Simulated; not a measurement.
# Au4S8Na4, a composed functional: a self-consistent calculation at fixed positions

Program: an electronic-structure code (development build), plane waves with its own PAW datasets. The cell is a known structure type with other elements put in, at an estimated volume. It was generated, and needn't be a real material.

## Input

Lengths are in Å, energies in eV and positions fractional. Keys for the starting density, mixing and convergence are left out.

```yaml
crystal:
  lattice:
    - [6.765299, 0.0, 0.0]
    - [0.0, 8.103649, 0.0]
    - [-1.709334, 0.0, 6.278393]
  atoms:
    - { symbol: Au, position: [0.2176, 0.6311, 0.0087] }
    - { symbol: Au, position: [0.7824, 0.1311, 0.4913] }
    - { symbol: Au, position: [0.7824, 0.3689, 0.9913] }
    - { symbol: Au, position: [0.2176, 0.8689, 0.5087] }
    - { symbol: S, position: [0.4157, 0.8314, 0.2506] }
    - { symbol: S, position: [0.5843, 0.3314, 0.2494] }
    - { symbol: S, position: [0.5843, 0.1686, 0.7494] }
    - { symbol: S, position: [0.4157, 0.6686, 0.7506] }
    - { symbol: Na, position: [0.275, 0.366, 0.488] }
    - { symbol: Na, position: [0.725, 0.866, 0.012] }
    - { symbol: Na, position: [0.725, 0.634, 0.512] }
    - { symbol: Na, position: [0.275, 0.134, 0.988] }
    - { symbol: S, position: [0.9795, 0.5764, 0.2122] }
    - { symbol: S, position: [0.0205, 0.0764, 0.2878] }
    - { symbol: S, position: [0.0205, 0.4236, 0.7878] }
    - { symbol: S, position: [0.9795, 0.9236, 0.7122] }
kpoints:
  mp_grid: { grid: [3, 3, 3], shift: [0.5, 0.5, 0.5] }
magnetization:
  spin_polarized: false
scf:
  occupations: { method: fermi_dirac, width: 0.0802 }
  lower_state_search: "off"
hamiltonian:
  pseudopotentials: { kind: paw }
  xc: { exchange: b88, correlation: pbe }
basis:
  ecutwfc: 420
```

## Result

- Free energy: -65967.8262 eV per cell, -4122.9891 eV per atom (its zero depends on the PAW datasets)
- Energy extrapolated to zero smearing: -65967.8259 eV per cell
- Valence electrons: 160
- k-points at the start of the run: 10
- Spin: not polarised

Electrons near each atom are the smooth valence density's integral over a sphere (radii in Å: Au 1.40, S 1.32, Na 1.40). The spheres may overlap, only waves up to 11 Å⁻¹ are summed, and the values aren't ionic charges.

| Atom | Electrons |
|---|---|
| Au 1 | 17.96 |
| Au 2 | 17.96 |
| Au 3 | 17.96 |
| Au 4 | 17.96 |
| S 5 | 5.33 |
| S 6 | 5.33 |
| S 7 | 5.33 |
| S 8 | 5.33 |
| Na 9 | 8.24 |
| Na 10 | 8.24 |
| Na 11 | 8.24 |
| Na 12 | 8.24 |
| S 13 | 5.35 |
| S 14 | 5.35 |
| S 15 | 5.35 |
| S 16 | 5.35 |

Long-wave Fourier components of the smooth valence density, as its integral over the cell times exp(-iG·r), in electrons:

| h k l | d, Å | Re | Im |
|---|---|---|---|
| 1 0 0 | 6.528 | 11.1 | 0.00 |
| 1 1 0 | 5.083 | 29.2 | 0.00 |
| 1 -1 0 | 5.083 | -29.2 | 0.00 |
| 0 1 1 | 4.963 | -25.5 | 0.00 |
| 0 1 -1 | 4.963 | -25.5 | 0.00 |
| 1 1 -1 | 4.418 | -12.4 | 0.00 |
| 1 -1 -1 | 4.418 | -12.4 | 0.00 |
| 0 2 0 | 4.052 | -6.89 | 0.00 |
| 1 1 1 | 3.607 | -14.5 | 0.00 |
| 1 -1 1 | 3.607 | -14.5 | 0.00 |
| 1 2 0 | 3.443 | 12.7 | 0.00 |
| 1 -2 0 | 3.443 | 12.7 | 0.00 |
| 0 2 1 | 3.404 | 0.05 | 0.00 |
| 0 2 -1 | 3.404 | -0.05 | 0.00 |

This state isn't known to be the ground state.
